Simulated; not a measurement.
# Br2Ho2O2, PBE with spin-orbit coupling: a self-consistent calculation at fixed positions

Program: an electronic-structure code (development build), plane waves with its own PAW datasets. The cell is a known structure type with other elements put in, at an estimated volume. It was generated, and needn't be a real material.

## Input

Lengths are in Å, energies in eV and positions fractional. Keys for the starting density, mixing and convergence are left out.

```yaml
crystal:
  lattice:
    - [3.871267, 0.0, 0.0]
    - [0.0, 3.871267, 0.0]
    - [0.0, 0.0, 8.499051]
  atoms:
    - { symbol: Br, position: [0.0, 0.5, 0.67] }
    - { symbol: Br, position: [0.5, 0.0, 0.33] }
    - { symbol: Ho, position: [0.0, 0.5, 0.133], spin: 4, spin_axis: [1.0, 0.0, 0.0] }
    - { symbol: Ho, position: [0.5, 0.0, 0.867], spin: 4, spin_axis: [1.0, 0.0, 0.0] }
    - { symbol: O, position: [0.0, 0.0, 0.0] }
    - { symbol: O, position: [0.5, 0.5, 0.0] }
kpoints:
  mp_grid: { grid: [5, 5, 2], shift: [0.5, 0.5, 0.0] }
magnetization:
  noncollinear: true
  spin_orbit: true
scf:
  occupations: { method: cold, width: 0.0898 }
hamiltonian:
  pseudopotentials: { kind: paw_fr }
  xc: pbe
basis:
  ecutwfc: 420
```

## Result

- Free energy: -29378.2503 eV per cell, -4896.3751 eV per atom (its zero depends on the PAW datasets)
- Energy extrapolated to zero smearing: -29378.2503 eV per cell
- Valence electrons: 68
- k-points at the start of the run: 18
- Spin: spinor wavefunctions
- Total spin moment of the cell: about (7.6, 0.0, 0.0) μB

Electrons near each atom are the smooth valence density's integral over a sphere (radii in Å: Br 1.40, Ho 1.40, O 0.95). The spheres may overlap, only waves up to 11 Å⁻¹ are summed, and the values aren't ionic charges. The spin moments are the program's own, under a smooth weight round each atom that overlaps its neighbours', so an atom can show some of a neighbour's spin and they needn't add up to the total.

| Atom | Electrons | Spin moment (x, y, z), μB |
|---|---|---|
| Br 1 | 6.08 | 0.02, 0.00, 0.00 |
| Br 2 | 6.08 | 0.02, 0.00, 0.00 |
| Ho 3 | 18.90 | 3.56, 0.00, 0.00 |
| Ho 4 | 18.90 | 3.56, 0.00, 0.00 |
| O 5 | 5.75 | 0.19, 0.00, 0.00 |
| O 6 | 5.75 | 0.19, 0.00, 0.00 |

Long-wave Fourier components of the smooth valence density, as its integral over the cell times exp(-iG·r), in electrons:

| h k l | d, Å | Re | Im |
|---|---|---|---|
| 0 0 1 | 8.499 | 31.7 | 0.00 |
| 0 0 2 | 4.250 | 2.63 | 0.00 |
| 0 1 1 | 3.523 | 0.00 | 15.4 |
| 0 1 -1 | 3.523 | 0.00 | -15.4 |
| 1 0 1 | 3.523 | 0.00 | -15.4 |
| 1 0 -1 | 3.523 | 0.00 | 15.4 |
| 0 1 2 | 2.862 | 0.00 | 30.3 |
| 0 1 -2 | 2.862 | 0.00 | -30.3 |
| 1 0 2 | 2.862 | 0.00 | -30.4 |
| 1 0 -2 | 2.862 | 0.00 | 30.4 |
| 0 0 3 | 2.833 | -7.09 | 0.00 |
| 1 1 0 | 2.737 | -21.3 | 0.00 |
| 1 -1 0 | 2.737 | -21.3 | 0.00 |
| 1 1 1 | 2.606 | -6.05 | 0.00 |

This state isn't known to be the ground state. An open f shell has many self-consistent states, and a run often ends in a higher one.
